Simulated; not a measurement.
# S4Nb2Na2Au2Y2O4, r2SCAN: a self-consistent calculation at fixed positions

Program: an electronic-structure code (development build), plane waves with its own PAW datasets. The cell is a stack of two films. It was generated, and needn't be a real material.

## Input

Lengths are in Å, energies in eV and positions fractional. Keys for the starting density, mixing and convergence are left out.

```yaml
crystal:
  lattice:
    - [3.44938, -0.007517, -0.035798]
    - [1.718178, 3.070113, -0.016628]
    - [-0.286721, 0.011754, 27.469276]
  atoms:
    - { symbol: S, position: [0.944251, 0.354204, 0.280757] }
    - { symbol: S, position: [0.244508, 0.722238, 0.037795] }
    - { symbol: S, position: [0.906897, 0.401224, 0.394279] }
    - { symbol: S, position: [0.187031, 0.745499, 0.140674] }
    - { symbol: Nb, position: [0.554243, 0.08973, 0.340737] }
    - { symbol: Nb, position: [0.635068, 0.035631, 0.08891] }
    - { symbol: Na, position: [0.56091, 0.125601, 0.206352] }
    - { symbol: Na, position: [0.593058, 0.12659, 0.457204] }
    - { symbol: Au, position: [0.084159, 0.493428, 0.554668] }
    - { symbol: Au, position: [0.314428, 0.929494, 0.790886] }
    - { symbol: "Y", position: [0.66155, 0.242112, 0.908565] }
    - { symbol: "Y", position: [0.696653, 0.164278, 0.680665] }
    - { symbol: O, position: [0.052853, 0.460349, 0.934584] }
    - { symbol: O, position: [0.366531, 0.890136, 0.709592] }
    - { symbol: O, position: [0.043498, 0.547511, 0.635061] }
    - { symbol: O, position: [0.351612, 0.855305, 0.867309] }
kpoints:
  mp_grid: { grid: [6, 6, 1], shift: [0.0, 0.5, 0.0] }
magnetization:
  spin_polarized: false
scf:
  occupations: { method: fermi_dirac }
  lower_state_search: "off"
hamiltonian:
  pseudopotentials: { kind: paw }
  xc: r2scan
basis:
  ecutwfc: 500
```

## Result

- Free energy: -52063.1057 eV per cell, -3253.9441 eV per atom (its zero depends on the PAW datasets)
- Energy extrapolated to zero smearing: -52063.0146 eV per cell
- Valence electrons: 152
- k-points at the start of the run: 18
- Spin: not polarised

Electrons near each atom are the smooth valence density's integral over a sphere (radii in Å: S 1.32, Nb 1.40, Na 1.40, Au 1.40, Y 1.40, O 0.95). The spheres may overlap, only waves up to 11 Å⁻¹ are summed, and the values aren't ionic charges.

| Atom | Electrons |
|---|---|
| S 1 | 5.44 |
| S 2 | 5.48 |
| S 3 | 5.60 |
| S 4 | 5.73 |
| Nb 5 | 11.30 |
| Nb 6 | 11.61 |
| Na 7 | 8.40 |
| Na 8 | 8.39 |
| Au 9 | 17.59 |
| Au 10 | 17.67 |
| Y 11 | 9.41 |
| Y 12 | 9.19 |
| O 13 | 5.82 |
| O 14 | 5.80 |
| O 15 | 5.65 |
| O 16 | 5.68 |

Long-wave Fourier components of the smooth valence density, as its integral over the cell times exp(-iG·r), in electrons:

| h k l | d, Å | Re | Im |
|---|---|---|---|
| 0 0 1 | 27.465 | -2.89 | 13.4 |
| 0 0 2 | 13.732 | -6.34 | -0.07 |
| 0 0 3 | 9.155 | -4.53 | -2.49 |
| 0 0 4 | 6.866 | -13.3 | -10.8 |
| 0 0 5 | 5.493 | -10.9 | 10.5 |
| 0 0 6 | 4.577 | -10.7 | -7.00 |
| 0 0 7 | 3.924 | -17.3 | 4.94 |
| 0 0 8 | 3.433 | -30.5 | -6.54 |
| 0 1 0 | 3.074 | 16.9 | -11.9 |
| 0 1 1 | 3.055 | -0.21 | 7.27 |
| 0 1 -1 | 3.054 | 27.4 | 10.7 |
| 0 0 9 | 3.052 | 30.7 | -11.8 |
| 1 0 0 | 3.013 | -12.6 | -6.18 |
| 1 1 0 | 3.002 | -17.6 | 15.4 |

This state isn't known to be the ground state.
